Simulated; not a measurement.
# Re, PBE: a self-consistent calculation at fixed positions

Program: an electronic-structure code (development build), plane waves with its own PAW datasets. The system is an isolated atom, molecule or cluster in a periodic box.

## Input

Lengths are in Å, energies in eV and positions fractional. Keys for the starting density, mixing and convergence are left out.

```yaml
crystal:
  lattice:
    - [10.068766, 0.0, 0.0]
    - [0.0, 10.230914, 0.0]
    - [0.0, 0.0, 10.093872]
  atoms:
    - { symbol: Re, position: [0.5, 0.5, 0.5], spin: 5.0 }
kpoints:
  mp_grid: { grid: [1, 1, 1], shift: [0.0, 0.0, 0.0] }
magnetization:
  spin_polarized: true
scf:
  occupations: { method: gaussian, width: 0.0194 }
hamiltonian:
  pseudopotentials: { kind: paw }
  xc: pbe
basis:
  ecutwfc: 420
```

## Result

- Free energy: -10860.2391 eV per cell, -10860.2391 eV per atom (its zero depends on the PAW datasets)
- Energy extrapolated to zero smearing: -10860.2391 eV per cell
- Valence electrons: 15
- k-points at the start of the run: 1
- Spin: collinear
- Total spin moment of the cell: about 5.0 μB

Electrons near each atom are the smooth valence density's integral over a sphere (radii in Å: Re 1.40). The spheres may overlap, only waves up to 11 Å⁻¹ are summed, and the values aren't ionic charges. The spin moments are the program's own, from other spheres that don't overlap.

| Atom | Electrons | Spin moment, μB |
|---|---|---|
| Re 1 | 12.91 | 5.00 |

Long-wave Fourier components of the smooth valence density, as its integral over the cell times exp(-iG·r), in electrons:

| h k l | d, Å | Re | Im |
|---|---|---|---|
| 0 1 0 | 10.231 | -14.1 | 0.00 |
| 0 0 1 | 10.094 | -14.0 | 0.00 |
| 1 0 0 | 10.069 | -14.0 | 0.00 |
| 0 1 1 | 7.185 | 13.2 | 0.00 |
| 0 1 -1 | 7.185 | 13.2 | 0.00 |
| 1 1 0 | 7.176 | 13.2 | 0.00 |
| 1 -1 0 | 7.176 | 13.2 | 0.00 |
| 1 0 1 | 7.129 | 13.2 | 0.00 |
| 1 0 -1 | 7.129 | 13.2 | 0.00 |
| 1 1 1 | 5.849 | -12.4 | 0.00 |
| 1 1 -1 | 5.849 | -12.4 | 0.00 |
| 1 -1 1 | 5.849 | -12.4 | 0.00 |
| 1 -1 -1 | 5.849 | -12.4 | 0.00 |
| 0 2 0 | 5.115 | 11.8 | 0.00 |

This state isn't known to be the ground state.
